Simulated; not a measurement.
# Hg2BeAs2O8, a composed functional: a self-consistent calculation at fixed positions

Program: an electronic-structure code (development build), plane waves with its own PAW datasets. The cell is a known structure type with other elements put in, then strained and with its atoms displaced. It was generated, and needn't be a real material.

## Input

Lengths are in Å, energies in eV and positions fractional. Keys for the starting density, mixing and convergence are left out.

```yaml
crystal:
  lattice:
    - [5.23127, -0.015712, 0.042995]
    - [0.463143, 6.864293, 0.05365]
    - [-2.040483, -1.756791, 4.633136]
  atoms:
    - { symbol: Hg, position: [0.249886, 0.192581, 0.75901] }
    - { symbol: Hg, position: [0.769955, 0.816123, 0.269895] }
    - { symbol: Be, position: [0.509494, 0.495148, 0.50805] }
    - { symbol: As, position: [0.860143, 0.269798, 0.142827] }
    - { symbol: As, position: [0.13042, 0.716305, 0.838426] }
    - { symbol: O, position: [0.183577, 0.331469, 0.129435] }
    - { symbol: O, position: [0.830538, 0.667206, 0.896397] }
    - { symbol: O, position: [0.911281, 0.122715, 0.34604] }
    - { symbol: O, position: [0.0878, 0.861591, 0.651173] }
    - { symbol: O, position: [0.661329, 0.152617, 0.798334] }
    - { symbol: O, position: [0.350644, 0.841785, 0.204283] }
    - { symbol: O, position: [0.727587, 0.510563, 0.280947] }
    - { symbol: O, position: [0.271303, 0.498583, 0.726545] }
kpoints:
  mp_grid: { grid: [4, 3, 4], shift: [0.5, 0.5, 0.5] }
magnetization:
  spin_polarized: false
scf:
  occupations: { method: fermi_dirac }
  lower_state_search: "off"
hamiltonian:
  pseudopotentials: { kind: paw }
  xc: { exchange: r2scan, correlation: pbe }
basis:
  ecutwfc: 500
```

## Result

- Free energy: -42013.2353 eV per cell, -3231.7873 eV per atom (its zero depends on the PAW datasets)
- Energy extrapolated to zero smearing: -42013.2353 eV per cell
- Valence electrons: 120
- k-points at the start of the run: 24
- Spin: not polarised

Electrons near each atom are the smooth valence density's integral over a sphere (radii in Å: Hg 1.40, Be 1.31, As 1.40, O 0.95). The spheres may overlap, only waves up to 11 Å⁻¹ are summed, and the values aren't ionic charges.

| Atom | Electrons |
|---|---|
| Hg 1 | 18.81 |
| Hg 2 | 18.98 |
| Be 3 | 1.32 |
| As 4 | 16.33 |
| As 5 | 16.76 |
| O 6 | 5.77 |
| O 7 | 5.78 |
| O 8 | 5.88 |
| O 9 | 5.98 |
| O 10 | 5.82 |
| O 11 | 5.73 |
| O 12 | 5.77 |
| O 13 | 5.89 |

Long-wave Fourier components of the smooth valence density, as its integral over the cell times exp(-iG·r), in electrons:

| h k l | d, Å | Re | Im |
|---|---|---|---|
| 0 1 0 | 6.438 | 4.89 | 0.27 |
| 1 0 0 | 4.841 | 23.7 | 0.40 |
| 0 0 1 | 4.662 | 15.1 | 0.20 |
| 0 1 -1 | 4.614 | -13.0 | -1.94 |
| 1 0 -1 | 4.244 | -38.8 | -0.82 |
| 1 1 -1 | 4.041 | 18.6 | -0.31 |
| 1 -1 0 | 4.015 | 9.03 | -0.52 |
| 1 1 0 | 3.738 | -7.23 | 4.11 |
| 0 1 1 | 3.274 | -1.18 | -4.66 |
| 0 2 -1 | 3.224 | -46.0 | -1.63 |
| 0 2 0 | 3.219 | -37.1 | -1.37 |
| 1 -1 -1 | 3.194 | -31.9 | 1.85 |
| 1 2 -1 | 2.946 | 13.7 | 0.00 |
| 1 -1 1 | 2.911 | 8.74 | -2.14 |

This state isn't known to be the ground state.
